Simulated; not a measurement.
# Zr2Mo4, a composed functional: a self-consistent calculation at fixed positions

Program: an electronic-structure code (development build), plane waves with its own PAW datasets. The cell matches entry 4031681 of the Crystallography Open Database, at 0.975 times its volume per atom.

## Input

Lengths are in Å, energies in eV and positions fractional. Keys for the starting density, mixing and convergence are left out.

```yaml
crystal:
  lattice:
    - [0.0, 3.77262102, 3.77262102]
    - [3.77262102, 0.0, 3.77262102]
    - [3.77262102, 3.77262102, 0.0]
  atoms:
    - { symbol: Zr, position: [0.0, 0.0, 0.0] }
    - { symbol: Zr, position: [0.25, 0.25, 0.25] }
    - { symbol: Mo, position: [0.625, 0.625, 0.625] }
    - { symbol: Mo, position: [0.125, 0.625, 0.625] }
    - { symbol: Mo, position: [0.625, 0.625, 0.125] }
    - { symbol: Mo, position: [0.625, 0.125, 0.625] }
kpoints:
  mp_grid: { grid: [4, 4, 4], shift: [0.0, 0.0, 0.0] }
magnetization:
  spin_polarized: false
scf:
  occupations: { method: gaussian, width: 0.0349 }
  lower_state_search: "off"
hamiltonian:
  pseudopotentials: { kind: paw }
  xc: { exchange: slater, correlation: pbe }
basis:
  ecutwfc: 420
```

## Result

- Free energy: -27252.5236 eV per cell, -4542.0873 eV per atom (its zero depends on the PAW datasets)
- Energy extrapolated to zero smearing: -27252.5236 eV per cell
- Valence electrons: 80
- k-points at the start of the run: 8
- Spin: not polarised

Electrons near each atom are the smooth valence density's integral over a sphere (radii in Å: Zr 1.40, Mo 1.40). The spheres may overlap, only waves up to 11 Å⁻¹ are summed, and the values aren't ionic charges.

| Atom | Electrons |
|---|---|
| Zr 1 | 10.00 |
| Zr 2 | 10.00 |
| Mo 3 | 12.88 |
| Mo 4 | 12.88 |
| Mo 5 | 12.88 |
| Mo 6 | 12.88 |

Long-wave Fourier components of the smooth valence density, as its integral over the cell times exp(-iG·r), in electrons:

| h k l | d, Å | Re | Im |
|---|---|---|---|
| 0 0 1 | 4.356 | -6.33 | 6.33 |
| 0 1 0 | 4.356 | -6.33 | 6.33 |
| 1 0 0 | 4.356 | -6.33 | 6.33 |
| 1 1 1 | 4.356 | -6.33 | -6.33 |
| 0 1 -1 | 2.668 | 10.1 | 0.00 |
| 1 0 -1 | 2.668 | 10.1 | 0.00 |
| 1 1 2 | 2.668 | 10.1 | 0.00 |
| 1 -1 0 | 2.668 | 10.1 | 0.00 |
| 1 2 1 | 2.668 | 10.1 | 0.00 |
| 2 1 1 | 2.668 | 10.1 | 0.00 |
| 0 1 2 | 2.275 | 11.5 | 11.5 |
| 0 2 1 | 2.275 | 11.5 | 11.5 |
| 1 0 2 | 2.275 | 11.5 | 11.5 |
| 1 1 -1 | 2.275 | 11.5 | -11.5 |

This state isn't known to be the ground state.
